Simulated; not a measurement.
# Sr2CuCl2O2, PBEsol +U with spin-orbit coupling: a self-consistent calculation at fixed positions

Program: an electronic-structure code (development build), plane waves with its own PAW datasets. The cell is a crystal's, with a point defect. It was generated, and needn't be a real material.

## Input

Lengths are in Å, energies in eV and positions fractional. Keys for the starting density, mixing and convergence are left out.

```yaml
crystal:
  lattice:
    - [0.109915, 4.059015, -0.007558]
    - [3.898747, 0.109915, -0.010517]
    - [2.024991, 2.099314, -8.081738]
  atoms:
    - { symbol: Sr, position: [0.39343, 0.384037, 0.223425] }
    - { symbol: Sr, position: [0.611977, 0.605356, 0.783475] }
    - { symbol: Cu, position: [0.993824, 0.996044, 0.007156], spin: 1, spin_axis: [0.23568, 0.24433, -0.94061] }
    - { symbol: Cl, position: [0.508352, 0.975325, 0.003513] }
    - { symbol: O, position: [0.98876, 0.482293, 0.007334] }
    - { symbol: O, position: [0.193667, 0.181706, 0.628804] }
    - { symbol: Cl, position: [0.802469, 0.807114, 0.364456] }
kpoints:
  mp_grid: { grid: [5, 5, 3], shift: [0.0, 0.0, 0.5] }
magnetization:
  noncollinear: true
  spin_orbit: true
scf:
  occupations: { method: fermi_dirac, width: 0.0141 }
hamiltonian:
  pseudopotentials: { kind: paw_fr }
  xc: pbesol
  hubbard:
    projectors: all-electron-ortho-atomic
    sites: [{ species: Cu, l: d, u: 3.69, j: 0.99 }]
basis:
  ecutwfc: 420
```

## Result

- Free energy: -16821.8069 eV per cell, -2403.1153 eV per atom (its zero depends on the PAW datasets)
- Energy extrapolated to zero smearing: -16821.8049 eV per cell
- Valence electrons: 65
- k-points at the start of the run: 75
- Spin: spinor wavefunctions
- Total spin moment of the cell: about (0.1, 0.2, -0.6) μB

Electrons near each atom are the smooth valence density's integral over a sphere (radii in Å: Sr 1.40, Cu 1.40, Cl 1.28, O 0.95). The spheres may overlap, only waves up to 11 Å⁻¹ are summed, and the values aren't ionic charges. The spin moments are the program's own, under a smooth weight round each atom that overlaps its neighbours', so an atom can show some of a neighbour's spin and they needn't add up to the total.

| Atom | Electrons | Spin moment (x, y, z), μB |
|---|---|---|
| Sr 1 | 8.12 | 0.00, 0.00, 0.00 |
| Sr 2 | 8.05 | 0.00, 0.00, 0.01 |
| Cu 3 | 19.62 | 0.01, 0.02, -0.07 |
| Cl 4 | 6.83 | 0.00, 0.00, -0.01 |
| O 5 | 5.64 | 0.01, 0.01, -0.04 |
| O 6 | 5.33 | 0.10, 0.15, -0.50 |
| Cl 7 | 6.21 | 0.00, 0.00, 0.00 |

Eigenvalues of the Hubbard occupation matrices (spin and orbital together):

- Cu 3 3d: 0.86 0.91 0.97 0.98 0.99 0.99 0.99 0.99 1.00 1.00

Long-wave Fourier components of the smooth valence density, as the integral over the cell of the density times exp(-iG·r), in electrons:

| h k l | d, Å | Re | Im |
|---|---|---|---|
| 0 0 1 | 8.073 | 25.3 | -1.83 |
| 0 0 2 | 4.036 | 13.7 | -2.13 |
| 1 0 1 | 3.935 | 12.0 | 1.31 |
| 1 0 0 | 3.929 | 10.5 | 1.00 |
| 0 1 1 | 3.790 | 10.2 | 0.61 |
| 0 1 0 | 3.781 | 9.98 | -0.19 |
| 1 0 2 | 3.244 | 12.4 | -1.46 |
| 1 0 -1 | 3.233 | 12.6 | 2.34 |
| 0 1 2 | 3.163 | 10.5 | -1.59 |
| 0 1 -1 | 3.147 | 10.6 | 1.44 |
| 1 1 1 | 2.889 | 23.2 | -0.22 |
| 1 -1 0 | 2.734 | 22.1 | 0.37 |
| 1 1 2 | 2.726 | 3.88 | -0.46 |
| 1 1 0 | 2.715 | 3.03 | -1.18 |

This state isn't known to be the ground state.
